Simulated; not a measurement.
# Sr2O2, PBE: a self-consistent calculation at fixed positions

Program: an electronic-structure code (development build), plane waves with its own PAW datasets. The cell is a known structure type with other elements put in, at an estimated volume. It was generated, and needn't be a real material.

## Input

Lengths are in Å, energies in eV and positions fractional. Keys for the starting density, mixing and convergence are left out.

```yaml
crystal:
  lattice:
    - [-2.012689, 3.500551, 2.994352]
    - [4.025377, 0.0, 0.0]
    - [2.012689, 3.500551, -2.994352]
  atoms:
    - { symbol: Sr, position: [0.25, 0.0, 0.25] }
    - { symbol: Sr, position: [0.75, 0.0, 0.75] }
    - { symbol: O, position: [0.38, 0.38, 0.62] }
    - { symbol: O, position: [0.62, 0.62, 0.38] }
kpoints:
  mp_grid: { grid: [4, 5, 4], shift: [0.0, 0.5, 0.0] }
magnetization:
  spin_polarized: false
scf:
  occupations: { method: methfessel_paxton, width: 0.0285 }
  lower_state_search: "off"
hamiltonian:
  pseudopotentials: { kind: paw }
  xc: pbe
basis:
  ecutwfc: 420
```

## Result

- Free energy: -8222.5249 eV per cell, -2055.6312 eV per atom (its zero depends on the PAW datasets)
- Energy extrapolated to zero smearing: -8222.5248 eV per cell
- Valence electrons: 32
- k-points at the start of the run: 27
- Spin: not polarised

Electrons near each atom are the smooth valence density's integral over a sphere (radii in Å: Sr 1.40, O 0.95). The spheres may overlap, only waves up to 11 Å⁻¹ are summed, and the values aren't ionic charges.

| Atom | Electrons |
|---|---|
| Sr 1 | 8.05 |
| Sr 2 | 8.05 |
| O 3 | 5.69 |
| O 4 | 5.69 |

Long-wave Fourier components of the smooth valence density, as its integral over the cell times exp(-iG·r), in electrons:

| h k l | d, Å | Re | Im |
|---|---|---|---|
| 0 0 1 | 4.551 | -7.52 | 0.00 |
| 1 0 0 | 4.551 | -7.52 | 0.00 |
| 1 0 1 | 3.501 | -1.19 | 0.00 |
| 0 1 1 | 3.490 | 9.36 | 0.00 |
| 1 -1 0 | 3.490 | 9.36 | 0.00 |
| 0 1 0 | 3.341 | 3.39 | 0.00 |
| 1 -1 -1 | 3.341 | 3.38 | 0.00 |
| 1 0 -1 | 2.994 | 9.54 | 0.00 |
| 0 1 2 | 2.417 | -12.2 | 0.00 |
| 1 -1 1 | 2.417 | -12.2 | 0.00 |
| 1 1 1 | 2.417 | -12.2 | 0.00 |
| 2 -1 0 | 2.417 | -12.2 | 0.00 |
| 0 0 2 | 2.275 | -5.94 | 0.00 |
| 2 0 0 | 2.275 | -5.94 | 0.00 |

This state isn't known to be the ground state.
